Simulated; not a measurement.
# O2N4H8C2, a composed functional: a self-consistent calculation at fixed positions

Program: an electronic-structure code (development build), plane waves with its own PAW datasets. The cell is a slab in vacuum. It was generated, and needn't be a real material.

## Input

Lengths are in Å, energies in eV and positions fractional. Keys for the starting density, mixing and convergence are left out.

```yaml
crystal:
  lattice:
    - [5.645565, 0.0, 0.0]
    - [0.012741, -4.737384, 0.0]
    - [0.0, 0.0, 18.335147]
  atoms:
    - { symbol: O, position: [0.011292, 0.601821, 0.29084] }
    - { symbol: O, position: [0.526398, 0.396107, 0.132128] }
    - { symbol: "N", position: [0.153062, 0.167863, 0.022094] }
    - { symbol: "N", position: [0.634295, 0.807168, 0.08678] }
    - { symbol: "N", position: [0.863869, 0.187098, 0.247391] }
    - { symbol: "N", position: [0.36123, 0.821396, 0.175363] }
    - { symbol: H, position: [0.249762, 0.280929, 0.0548] }
    - { symbol: H, position: [0.766356, 0.71125, 0.057302] }
    - { symbol: H, position: [0.755776, 0.29935, 0.206177] }
    - { symbol: H, position: [0.243551, 0.713955, 0.211246] }
    - { symbol: H, position: [0.136757, 0.974301, 0.024689] }
    - { symbol: H, position: [0.64505, 0.040017, 0.08454] }
    - { symbol: H, position: [0.868924, 0.984649, 0.239802] }
    - { symbol: H, position: [0.368312, 0.014484, 0.170912] }
    - { symbol: C, position: [0.009415, 0.327135, 0.287179] }
    - { symbol: C, position: [0.503251, 0.666023, 0.132259] }
kpoints:
  mp_grid: { grid: [3, 4, 1], shift: [0.5, 0.5, 0.0] }
magnetization:
  spin_polarized: false
scf:
  occupations: { method: fermi_dirac }
  lower_state_search: "off"
hamiltonian:
  pseudopotentials: { kind: paw }
  xc: { exchange: r2scan, correlation: pbe }
basis:
  ecutwfc: 500
```

## Result

- Free energy: -3303.8181 eV per cell, -206.4886 eV per atom (its zero depends on the PAW datasets)
- Energy extrapolated to zero smearing: -3303.6830 eV per cell
- Valence electrons: 48
- k-points at the start of the run: 6
- Spin: not polarised

Electrons near each atom are the smooth valence density's integral over a sphere (radii in Å: O 0.95, N 1.02, H 0.66, C 1.06). The spheres may overlap, only waves up to 11 Å⁻¹ are summed, and the values aren't ionic charges.

| Atom | Electrons |
|---|---|
| O 1 | 5.81 |
| O 2 | 5.97 |
| N 3 | 5.18 |
| N 4 | 5.65 |
| N 5 | 5.67 |
| N 6 | 5.72 |
| H 7 | 1.05 |
| H 8 | 0.93 |
| H 9 | 0.79 |
| H 10 | 0.86 |
| H 11 | 1.16 |
| H 12 | 0.79 |
| H 13 | 1.04 |
| H 14 | 1.16 |
| C 15 | 4.84 |
| C 16 | 5.62 |

Long-wave Fourier components of the smooth valence density, as its integral over the cell times exp(-iG·r), in electrons:

| h k l | d, Å | Re | Im |
|---|---|---|---|
| 0 0 1 | 18.335 | 20.4 | -34.4 |
| 0 0 2 | 9.168 | -10.2 | -18.5 |
| 0 0 3 | 6.112 | -2.39 | -0.57 |
| 1 0 0 | 5.646 | -0.13 | -0.17 |
| 1 0 1 | 5.396 | -7.30 | -2.96 |
| 1 0 -1 | 5.396 | -11.1 | -0.74 |
| 1 0 2 | 4.807 | -6.01 | 13.6 |
| 1 0 -2 | 4.807 | -7.15 | -20.3 |
| 0 1 0 | 4.737 | -1.98 | -0.24 |
| 0 1 1 | 4.587 | 4.20 | 4.27 |
| 0 1 -1 | 4.587 | 2.11 | -3.51 |
| 0 0 4 | 4.584 | 2.03 | -7.21 |
| 0 1 2 | 4.209 | 9.25 | -2.36 |
| 0 1 -2 | 4.209 | 1.28 | 0.86 |

This state isn't known to be the ground state.
